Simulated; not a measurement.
# Fe2Cl2O2, r2SCANh: a self-consistent calculation at fixed positions

Program: an electronic-structure code (development build), plane waves with its own PAW datasets. The cell is strained, with displaced atoms. It was generated, and needn't be a real material.

## Input

Lengths are in Å, energies in eV and positions fractional. Keys for the starting density, mixing and convergence are left out.

```yaml
crystal:
  lattice:
    - [3.857376, -0.01832, 0.04002]
    - [-0.038371, 8.047525, -0.087266]
    - [0.034959, -0.036396, 3.323329]
  atoms:
    - { symbol: Fe, position: [0.237548, 0.123589, 0.73533], spin: 4.0 }
    - { symbol: Fe, position: [0.687547, 0.888248, 0.22788], spin: 4.0 }
    - { symbol: Cl, position: [0.303061, 0.30787, 0.31137] }
    - { symbol: Cl, position: [0.78441, 0.678627, 0.798229] }
    - { symbol: O, position: [0.217362, 0.935713, 0.222293] }
    - { symbol: O, position: [0.728271, 0.060077, 0.766773] }
kpoints:
  mp_grid: { grid: [3, 1, 3], shift: [0, 0, 0] }
magnetization:
  spin_polarized: true
scf:
  occupations: { method: gaussian, width: 0.0424 }
  lower_state_search: full
hamiltonian:
  pseudopotentials: { kind: paw }
  xc: r2scanh
basis:
  ecutwfc: 500
```

## Result

The hybrid ran on the mesh above. Its free energy and density were then corrected to a 5×3×5 mesh, by adding the change that an r2SCAN run showed between the two meshes.

- Free energy: -12276.6119 eV per cell, -2046.1020 eV per atom (its zero depends on the PAW datasets)
- Valence electrons: 58
- k-points at the start of the run: 5
- Spin: collinear
- Total spin moment of the cell: about 0.0 μB

Electrons near each atom are the smooth valence density's integral over a sphere (radii in Å: Fe 1.40, Cl 1.28, O 0.95). The spheres may overlap, only waves up to 11 Å⁻¹ are summed, and the values aren't ionic charges. The spin moments are the program's own, from other spheres that don't overlap.

| Atom | Electrons | Spin moment, μB |
|---|---|---|
| Fe 1 | 15.58 | -3.89 |
| Fe 2 | 15.57 | 3.81 |
| Cl 3 | 6.38 | -0.19 |
| Cl 4 | 6.28 | 0.18 |
| O 5 | 5.73 | 0.06 |
| O 6 | 5.74 | -0.05 |

Long-wave Fourier components of the smooth valence density, as its integral over the cell times exp(-iG·r), in electrons:

| h k l | d, Å | Re | Im |
|---|---|---|---|
| 0 1 0 | 8.046 | 27.7 | -0.83 |
| 0 2 0 | 4.023 | 3.08 | -0.61 |
| 1 0 0 | 3.857 | -3.98 | -0.70 |
| 1 -1 0 | 3.490 | 16.8 | 0.52 |
| 1 1 0 | 3.465 | -21.6 | -1.22 |
| 0 0 1 | 3.322 | 1.57 | 0.24 |
| 0 1 -1 | 3.094 | -10.6 | 5.00 |
| 0 1 1 | 3.047 | 13.8 | 3.45 |
| 1 -2 0 | 2.797 | 10.0 | 6.93 |
| 1 2 0 | 2.771 | -10.3 | -2.99 |
| 0 3 0 | 2.682 | -3.90 | 2.24 |
| 0 2 -1 | 2.589 | -28.2 | 2.31 |
| 1 0 1 | 2.543 | 6.61 | 8.33 |
| 0 2 1 | 2.535 | 30.2 | 0.21 |

This state isn't known to be the ground state. A hybrid can settle in a wrong state on a partly filled d or f shell, so these values are doubtful.
